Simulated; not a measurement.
# Zn2Ce2Se6, a composed functional: a self-consistent calculation at fixed positions

Program: an electronic-structure code (development build), plane waves with its own PAW datasets. The cell is a known structure type with other elements put in, then strained and with its atoms displaced. It was generated, and needn't be a real material.

## Input

Lengths are in Å, energies in eV and positions fractional. Keys for the starting density, mixing and convergence are left out.

```yaml
crystal:
  lattice:
    - [3.944505, 0.001069, -0.018947]
    - [1.970517, -6.389179, -0.053517]
    - [0.04655, -0.066647, -9.727324]
  atoms:
    - { symbol: Zn, position: [0.014217, 0.964808, 0.015238] }
    - { symbol: Zn, position: [0.085119, 0.995538, 0.50352] }
    - { symbol: Ce, position: [0.767157, 0.510964, 0.743376] }
    - { symbol: Ce, position: [0.189519, 0.511869, 0.250747] }
    - { symbol: Se, position: [0.062225, 0.883393, 0.752608] }
    - { symbol: Se, position: [0.932307, 0.172739, 0.235571] }
    - { symbol: Se, position: [0.393672, 0.283788, 0.956511] }
    - { symbol: Se, position: [0.62468, 0.681568, 0.42175] }
    - { symbol: Se, position: [0.719199, 0.681435, 0.082904] }
    - { symbol: Se, position: [0.352099, 0.287933, 0.568713] }
kpoints:
  mp_grid: { grid: [5, 3, 2], shift: [0.0, 0.5, 0.5] }
magnetization:
  spin_polarized: false
scf:
  occupations: { method: fermi_dirac }
  lower_state_search: "off"
hamiltonian:
  pseudopotentials: { kind: paw }
  xc:
    exchange: { pbe: { weight: 1.0, kappa: 0.992, mu: 0.1093 } }
    correlation: { pbe: { weight: 1.0, beta: 0.0762 } }
total_charge: 1
basis:
  ecutwfc: 420
```

## Result

- Free energy: -51910.7462 eV per cell, -5191.0746 eV per atom (its zero depends on the PAW datasets)
- Energy extrapolated to zero smearing: -51910.6315 eV per cell
- Valence electrons: 143
- k-points at the start of the run: 15
- Spin: not polarised

Electrons near each atom are the smooth valence density's integral over a sphere (radii in Å: Zn 1.40, Ce 1.40, Se 1.40). The spheres may overlap, only waves up to 11 Å⁻¹ are summed, and the values aren't ionic charges.

| Atom | Electrons |
|---|---|
| Zn 1 | 11.00 |
| Zn 2 | 10.95 |
| Ce 3 | 9.14 |
| Ce 4 | 9.45 |
| Se 5 | 14.91 |
| Se 6 | 14.89 |
| Se 7 | 14.75 |
| Se 8 | 14.96 |
| Se 9 | 15.06 |
| Se 10 | 14.89 |

Long-wave Fourier components of the smooth valence density, as its integral over the cell times exp(-iG·r), in electrons:

| h k l | d, Å | Re | Im |
|---|---|---|---|
| 0 0 1 | 9.726 | 1.72 | -5.15 |
| 0 1 0 | 6.389 | 1.76 | -1.07 |
| 0 1 1 | 5.374 | 1.35 | 6.69 |
| 0 1 -1 | 5.307 | 0.85 | -6.75 |
| 0 0 2 | 4.863 | 12.1 | -8.68 |
| 0 1 2 | 3.896 | 2.10 | -3.81 |
| 0 1 -2 | 3.844 | 10.7 | -1.06 |
| 1 0 0 | 3.770 | 14.7 | -1.55 |
| 1 1 0 | 3.768 | 8.02 | -5.05 |
| 1 1 1 | 3.530 | -16.4 | 15.1 |
| 1 0 1 | 3.521 | 19.7 | 5.84 |
| 1 0 -1 | 3.509 | -9.15 | 10.7 |
| 1 1 -1 | 3.498 | 14.8 | 6.85 |
| 0 0 3 | 3.242 | 0.41 | -5.65 |

This state isn't known to be the ground state.
